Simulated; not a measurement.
# CrF6Mg, PBE +U with spin-orbit coupling: a self-consistent calculation at fixed positions

Program: an electronic-structure code (development build), plane waves with its own PAW datasets. The cell is strained, with displaced atoms. It was generated, and needn't be a real material.

## Input

Lengths are in Å, energies in eV and positions fractional. Keys for the starting density, mixing and convergence are left out.

```yaml
crystal:
  lattice:
    - [5.202698, -0.011886, -0.020467]
    - [-2.611643, 4.53097, -0.008375]
    - [-0.010751, -3.035172, 4.486307]
  atoms:
    - { symbol: Cr, position: [0.944011, 0.963495, 0.977649], spin: 3, spin_axis: [-0.99858, -0.00312, 0.0531] }
    - { symbol: F, position: [0.267111, 0.921083, 0.784484] }
    - { symbol: F, position: [0.96444, 0.148369, 0.761949] }
    - { symbol: F, position: [0.612092, 0.460202, 0.770161] }
    - { symbol: F, position: [0.686528, 0.108612, 0.21803] }
    - { symbol: F, position: [0.101162, 0.896423, 0.264496] }
    - { symbol: F, position: [0.299755, 0.447163, 0.23605] }
    - { symbol: Mg, position: [0.505828, 0.024694, 0.500017] }
kpoints:
  mp_grid: { grid: [4, 5, 4], shift: [0.0, 0.5, 0.0] }
magnetization:
  noncollinear: true
  spin_orbit: true
scf:
  occupations: { method: gaussian, width: 0.1748 }
hamiltonian:
  pseudopotentials: { kind: paw_fr }
  xc: pbe
  hubbard:
    sites: [{ species: Cr, l: d, u_eff: 1.23 }]
    projectors: all-electron-ortho-atomic
basis:
  ecutwfc: 420
```

## Result

- Free energy: -10155.3221 eV per cell, -1269.4153 eV per atom (its zero depends on the PAW datasets)
- Energy extrapolated to zero smearing: -10155.3205 eV per cell
- Valence electrons: 66
- k-points at the start of the run: 80
- Spin: spinor wavefunctions
- Total spin moment of the cell: about (-1.0, 1.7, -0.1) μB

Electrons near each atom are the smooth valence density's integral over a sphere (radii in Å: Cr 1.40, F 0.96, Mg 1.40). The spheres may overlap, only waves up to 11 Å⁻¹ are summed, and the values aren't ionic charges. The spin moments are the program's own, under a smooth weight round each atom that overlaps its neighbours', so an atom can show some of a neighbour's spin and they needn't add up to the total.

| Atom | Electrons | Spin moment (x, y, z), μB |
|---|---|---|
| Cr 1 | 13.84 | -0.95, 1.61, -0.13 |
| F 2 | 6.67 | -0.04, 0.06, -0.01 |
| F 3 | 6.67 | -0.06, 0.10, -0.01 |
| F 4 | 6.74 | -0.04, 0.08, -0.01 |
| F 5 | 6.69 | -0.04, 0.07, -0.01 |
| F 6 | 6.66 | -0.02, 0.03, 0.00 |
| F 7 | 6.68 | -0.05, 0.08, -0.01 |
| Mg 8 | 9.83 | 0.00, 0.00, 0.00 |

Eigenvalues of the Hubbard occupation matrices (spin and orbital together):

- Cr 1 3d: 0.13 0.14 0.19 0.26 0.28 0.31 0.34 0.37 0.97 0.97

Long-wave Fourier components of the smooth valence density, as its integral over the cell times exp(-iG·r), in electrons:

| h k l | d, Å | Re | Im |
|---|---|---|---|
| 0 0 1 | 4.474 | 6.71 | 1.41 |
| 0 1 -1 | 4.298 | 2.16 | 1.71 |
| 1 -1 0 | 4.287 | 5.32 | -2.34 |
| 1 0 0 | 4.254 | 3.51 | -0.80 |
| 1 0 -1 | 3.757 | 19.3 | 2.14 |
| 1 -1 1 | 3.744 | 22.5 | 6.25 |
| 0 1 0 | 3.737 | 24.2 | -4.47 |
| 0 1 -2 | 2.706 | 12.1 | 2.01 |
| 1 -1 -1 | 2.697 | 8.99 | -1.23 |
| 1 0 1 | 2.676 | 10.3 | 3.91 |
| 1 -2 1 | 2.615 | -3.08 | 4.75 |
| 1 1 -1 | 2.604 | -4.66 | -1.83 |
| 2 -1 0 | 2.601 | 12.3 | 3.72 |
| 1 0 -2 | 2.317 | -2.32 | 2.83 |

This state isn't known to be the ground state.
